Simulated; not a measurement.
# K2Sb2Al2O7, PBE: a self-consistent calculation at fixed positions

Program: an electronic-structure code (development build), plane waves with its own PAW datasets. The cell is strained, with displaced atoms. It was generated, and needn't be a real material.

## Input

Lengths are in Å, energies in eV and positions fractional. Keys for the starting density, mixing and convergence are left out.

```yaml
crystal:
  lattice:
    - [5.697728, 0.032647, 0.005806]
    - [-2.820591, 4.913997, -0.027797]
    - [0.008293, -0.041057, 8.089054]
  atoms:
    - { symbol: K, position: [0.365856, 0.713619, 0.586293] }
    - { symbol: K, position: [0.672336, 0.320078, 0.412699] }
    - { symbol: Sb, position: [0.33512, 0.675001, 0.15108] }
    - { symbol: Sb, position: [0.690934, 0.329599, 0.855604] }
    - { symbol: Al, position: [0.010193, 0.986143, 0.230076] }
    - { symbol: Al, position: [0.988031, 0.007216, 0.780613] }
    - { symbol: O, position: [0.184094, 0.799578, 0.279885] }
    - { symbol: O, position: [0.151111, 0.308993, 0.287793] }
    - { symbol: O, position: [0.620277, 0.819982, 0.307383] }
    - { symbol: O, position: [0.819108, 0.194944, 0.719978] }
    - { symbol: O, position: [0.322959, 0.182403, 0.740199] }
    - { symbol: O, position: [0.821419, 0.627342, 0.683069] }
    - { symbol: O, position: [0.987459, 0.959306, 0.986712] }
kpoints:
  mp_grid: { grid: [4, 4, 3], shift: [0.5, 0.0, 0.5] }
magnetization:
  spin_polarized: false
scf:
  occupations: { method: fermi_dirac }
  lower_state_search: "off"
hamiltonian:
  pseudopotentials: { kind: paw }
  xc: pbe
basis:
  ecutwfc: 420
```

## Result

- Free energy: -21097.3397 eV per cell, -1622.8723 eV per atom (its zero depends on the PAW datasets)
- Energy extrapolated to zero smearing: -21097.3397 eV per cell
- Valence electrons: 96
- k-points at the start of the run: 24
- Spin: not polarised

Electrons near each atom are the smooth valence density's integral over a sphere (radii in Å: K 1.40, Sb 1.40, Al 1.40, O 0.95). The spheres may overlap, only waves up to 11 Å⁻¹ are summed, and the values aren't ionic charges.

| Atom | Electrons |
|---|---|
| K 1 | 7.85 |
| K 2 | 7.85 |
| Sb 3 | 14.05 |
| Sb 4 | 13.97 |
| Al 5 | 3.60 |
| Al 6 | 4.18 |
| O 7 | 5.97 |
| O 8 | 5.77 |
| O 9 | 5.74 |
| O 10 | 5.98 |
| O 11 | 5.77 |
| O 12 | 5.66 |
| O 13 | 5.74 |

Long-wave Fourier components of the smooth valence density, as the integral over the cell of the density times exp(-iG·r), in electrons:

| h k l | d, Å | Re | Im |
|---|---|---|---|
| 0 0 1 | 8.089 | 0.71 | 0.17 |
| 1 0 0 | 4.958 | -5.99 | 1.48 |
| 0 1 0 | 4.930 | -4.94 | 0.90 |
| 1 -1 0 | 4.909 | -11.4 | 0.64 |
| 1 0 -1 | 4.233 | 25.6 | -3.10 |
| 0 1 -1 | 4.229 | -16.6 | -0.81 |
| 1 0 1 | 4.221 | -14.9 | 0.24 |
| 1 -1 1 | 4.209 | 22.8 | -0.73 |
| 0 1 1 | 4.191 | 23.4 | -1.33 |
| 1 -1 -1 | 4.184 | -15.5 | -2.06 |
| 0 0 2 | 4.044 | -23.7 | 2.60 |
| 0 1 -2 | 3.143 | -20.5 | 1.13 |
| 1 0 -2 | 3.139 | 18.2 | 2.92 |
| 1 -1 2 | 3.132 | 18.1 | -1.80 |

This state isn't known to be the ground state.
